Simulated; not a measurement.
# Sn3Ni6Cu3, a composed functional: a self-consistent calculation at fixed positions

Program: an electronic-structure code (development build), plane waves with its own PAW datasets. The cell is a slab in vacuum. It was generated, and needn't be a real material.

## Input

Lengths are in Å, energies in eV and positions fractional. Keys for the starting density, mixing and convergence are left out.

```yaml
crystal:
  lattice:
    - [4.426299, 0.0, 0.0]
    - [-2.140058, 3.639905, 0.0]
    - [0.0, 0.0, 18.92242]
  atoms:
    - { symbol: Sn, position: [0.461353, 0.534135, 0.022503] }
    - { symbol: Sn, position: [0.13044, 0.911186, 0.203163] }
    - { symbol: Sn, position: [0.807179, 0.20211, 0.383349] }
    - { symbol: Ni, position: [0.456756, 0.543624, 0.159414] }
    - { symbol: Ni, position: [0.175877, 0.91597, 0.332682] }
    - { symbol: Ni, position: [0.806403, 0.214172, 0.511098] }
    - { symbol: Ni, position: [0.196671, 0.924977, 0.06552] }
    - { symbol: Ni, position: [0.798853, 0.245348, 0.242499] }
    - { symbol: Ni, position: [0.475855, 0.481224, 0.429079] }
    - { symbol: Cu, position: [0.868451, 0.270964, 0.100845] }
    - { symbol: Cu, position: [0.546302, 0.551219, 0.282232] }
    - { symbol: Cu, position: [0.148613, 0.93982, 0.463556] }
kpoints:
  mp_grid: { grid: [5, 5, 1], shift: [0.5, 0.0, 0.0] }
magnetization:
  spin_polarized: false
scf:
  occupations: { method: fermi_dirac }
  lower_state_search: "off"
hamiltonian:
  pseudopotentials: { kind: paw }
  xc: { exchange: r2scan, correlation: pbe }
basis:
  ecutwfc: 500
```

## Result

- Free energy: -73069.9857 eV per cell, -6089.1655 eV per atom (its zero depends on the PAW datasets)
- Energy extrapolated to zero smearing: -73069.8485 eV per cell
- Valence electrons: 207
- k-points at the start of the run: 13
- Spin: not polarised

Electrons near each atom are the smooth valence density's integral over a sphere (radii in Å: Sn 1.40, Ni 1.38, Cu 1.40). The spheres may overlap, only waves up to 11 Å⁻¹ are summed, and the values aren't ionic charges.

| Atom | Electrons |
|---|---|
| Sn 1 | 12.29 |
| Sn 2 | 12.58 |
| Sn 3 | 12.48 |
| Ni 4 | 17.77 |
| Ni 5 | 17.78 |
| Ni 6 | 17.32 |
| Ni 7 | 17.74 |
| Ni 8 | 17.82 |
| Ni 9 | 17.79 |
| Cu 10 | 18.57 |
| Cu 11 | 18.81 |
| Cu 12 | 18.76 |

Long-wave Fourier components of the smooth valence density, as its integral over the cell times exp(-iG·r), in electrons:

| h k l | d, Å | Re | Im |
|---|---|---|---|
| 0 0 1 | 18.922 | -15.5 | -120 |
| 0 0 2 | 9.461 | 14.7 | -4.13 |
| 0 0 3 | 6.308 | -17.6 | -34.7 |
| 0 0 4 | 4.731 | 19.2 | -5.39 |
| 1 0 0 | 3.816 | -2.31 | -2.49 |
| 0 0 5 | 3.784 | -22.6 | -32.5 |
| 1 -1 0 | 3.748 | 8.05 | -13.5 |
| 1 0 1 | 3.740 | -6.31 | -4.03 |
| 1 0 -1 | 3.740 | -4.61 | -15.5 |
| 1 -1 1 | 3.677 | -9.12 | -0.02 |
| 1 -1 -1 | 3.677 | 10.4 | 17.9 |
| 0 1 0 | 3.640 | -0.03 | -19.6 |
| 0 1 1 | 3.574 | -19.6 | 16.7 |
| 0 1 -1 | 3.574 | -7.46 | 4.50 |

This state isn't known to be the ground state.
